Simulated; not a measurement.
# Co2Cr4, PBE: a self-consistent calculation at fixed positions

Program: an electronic-structure code (development build), plane waves with its own PAW datasets. The cell is disordered. It was generated, and needn't be a real material.

## Input

Lengths are in Å, energies in eV and positions fractional. Keys for the starting density, mixing and convergence are left out.

```yaml
crystal:
  lattice:
    - [5.297842, -0.353473, 0.61587]
    - [1.538004, 4.500449, -0.093402]
    - [0.726535, -0.465424, 6.155391]
  atoms:
    - { symbol: Co, position: [0.072614, 0.068606, 0.50765] }
    - { symbol: Co, position: [0.201604, 0.011319, 0.029629] }
    - { symbol: Cr, position: [0.29438, 0.498623, 0.30372] }
    - { symbol: Cr, position: [0.601754, 0.299486, 0.846795] }
    - { symbol: Cr, position: [0.052683, 0.568945, 0.798546] }
    - { symbol: Cr, position: [0.671932, 0.91511, 0.298315] }
kpoints:
  mp_grid: { grid: [4, 4, 3], shift: [0.5, 0.0, 0.0] }
magnetization:
  spin_polarized: false
scf:
  occupations: { method: fermi_dirac }
  lower_state_search: "off"
hamiltonian:
  pseudopotentials: { kind: paw }
  xc: pbe
basis:
  ecutwfc: 420
```

## Result

- Free energy: -23746.9625 eV per cell, -3957.8271 eV per atom (its zero depends on the PAW datasets)
- Energy extrapolated to zero smearing: -23746.5751 eV per cell
- Valence electrons: 90
- k-points at the start of the run: 24
- Spin: not polarised

Electrons near each atom are the smooth valence density's integral over a sphere (radii in Å: Co 1.39, Cr 1.40). The spheres may overlap, only waves up to 11 Å⁻¹ are summed, and the values aren't ionic charges.

| Atom | Electrons |
|---|---|
| Co 1 | 16.08 |
| Co 2 | 15.95 |
| Cr 3 | 12.72 |
| Cr 4 | 12.65 |
| Cr 5 | 12.68 |
| Cr 6 | 12.58 |

Long-wave Fourier components of the smooth valence density, as its integral over the cell times exp(-iG·r), in electrons:

| h k l | d, Å | Re | Im |
|---|---|---|---|
| 0 0 1 | 5.998 | 2.76 | -3.68 |
| 1 0 0 | 4.994 | 10.9 | -18.8 |
| 0 1 0 | 4.566 | 12.5 | -7.64 |
| 1 0 1 | 4.440 | -13.2 | 6.79 |
| 1 1 0 | 3.957 | 6.84 | 5.15 |
| 0 1 -1 | 3.863 | -12.2 | 11.4 |
| 1 1 1 | 3.466 | -0.41 | 3.52 |
| 0 1 1 | 3.440 | 5.88 | -13.0 |
| 1 0 -1 | 3.429 | -3.01 | -13.1 |
| 1 1 -1 | 3.161 | -1.98 | -6.66 |
| 0 0 2 | 2.999 | -1.49 | 19.2 |
| 1 -1 0 | 2.984 | 7.86 | -3.53 |
| 1 -1 1 | 2.960 | 9.53 | -36.1 |
| 1 0 2 | 2.924 | 8.15 | -24.0 |

This state isn't known to be the ground state.
